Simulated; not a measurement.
# Ga3Mg3La3, r2SCAN: a self-consistent calculation at fixed positions

Program: an electronic-structure code (development build), plane waves with its own PAW datasets. The cell matches entry 7222781 of the Crystallography Open Database, at 0.985 times its volume per atom.

## Input

Lengths are in Å, energies in eV and positions fractional. Keys for the starting density, mixing and convergence are left out.

```yaml
crystal:
  lattice:
    - [7.56285593, 0.0, 0.0]
    - [-3.78142796, 6.54963021, 0.0]
    - [0.0, 0.0, 4.57233436]
  atoms:
    - { symbol: Ga, position: [0.3333, 0.6667, 0.5] }
    - { symbol: Ga, position: [0.6667, 0.3333, 0.5] }
    - { symbol: Ga, position: [0.0, 0.0, 0.0] }
    - { symbol: Mg, position: [0.2415, 0.0, 0.5] }
    - { symbol: Mg, position: [0.7585, 0.7585, 0.5] }
    - { symbol: Mg, position: [0.0, 0.2415, 0.5] }
    - { symbol: La, position: [0.57829, 0.0, 0.0] }
    - { symbol: La, position: [0.42171, 0.42171, 0.0] }
    - { symbol: La, position: [0.0, 0.57829, 0.0] }
kpoints:
  mp_grid: { grid: [3, 3, 4], shift: [0.0, 0.0, 0.0] }
magnetization:
  spin_polarized: false
scf:
  occupations: { method: fermi_dirac }
  lower_state_search: "off"
hamiltonian:
  pseudopotentials: { kind: paw }
  xc: r2scan
basis:
  ecutwfc: 500
```

## Result

- Free energy: -35948.9560 eV per cell, -3994.3284 eV per atom (its zero depends on the PAW datasets)
- Energy extrapolated to zero smearing: -35948.8956 eV per cell
- Valence electrons: 102
- k-points at the start of the run: 12
- Spin: not polarised

Electrons near each atom are the smooth valence density's integral over a sphere (radii in Å: Ga 1.40, Mg 1.40, La 1.40). The spheres may overlap, only waves up to 11 Å⁻¹ are summed, and the values aren't ionic charges.

| Atom | Electrons |
|---|---|
| Ga 1 | 12.12 |
| Ga 2 | 12.12 |
| Ga 3 | 12.08 |
| Mg 4 | 8.93 |
| Mg 5 | 8.93 |
| Mg 6 | 8.93 |
| La 7 | 8.22 |
| La 8 | 8.22 |
| La 9 | 8.22 |

Long-wave Fourier components of the smooth valence density, as its integral over the cell times exp(-iG·r), in electrons:

| h k l | d, Å | Re | Im |
|---|---|---|---|
| 0 1 0 | 6.550 | 3.42 | 0.00 |
| 1 0 0 | 6.550 | 3.42 | 0.00 |
| 1 -1 0 | 6.550 | 3.41 | 0.00 |
| 0 0 1 | 4.572 | -15.7 | 0.00 |
| 1 1 0 | 3.781 | 17.3 | -4.89 |
| 1 -2 0 | 3.781 | 17.3 | -4.89 |
| 2 -1 0 | 3.781 | 17.3 | 4.89 |
| 0 1 1 | 3.749 | 7.65 | 0.00 |
| 0 1 -1 | 3.749 | 7.65 | 0.00 |
| 1 0 1 | 3.749 | 7.65 | 0.00 |
| 1 0 -1 | 3.749 | 7.65 | 0.00 |
| 1 -1 1 | 3.749 | 7.66 | 0.00 |
| 1 -1 -1 | 3.749 | 7.66 | 0.00 |
| 0 2 0 | 3.275 | 2.18 | 0.00 |

This state isn't known to be the ground state.
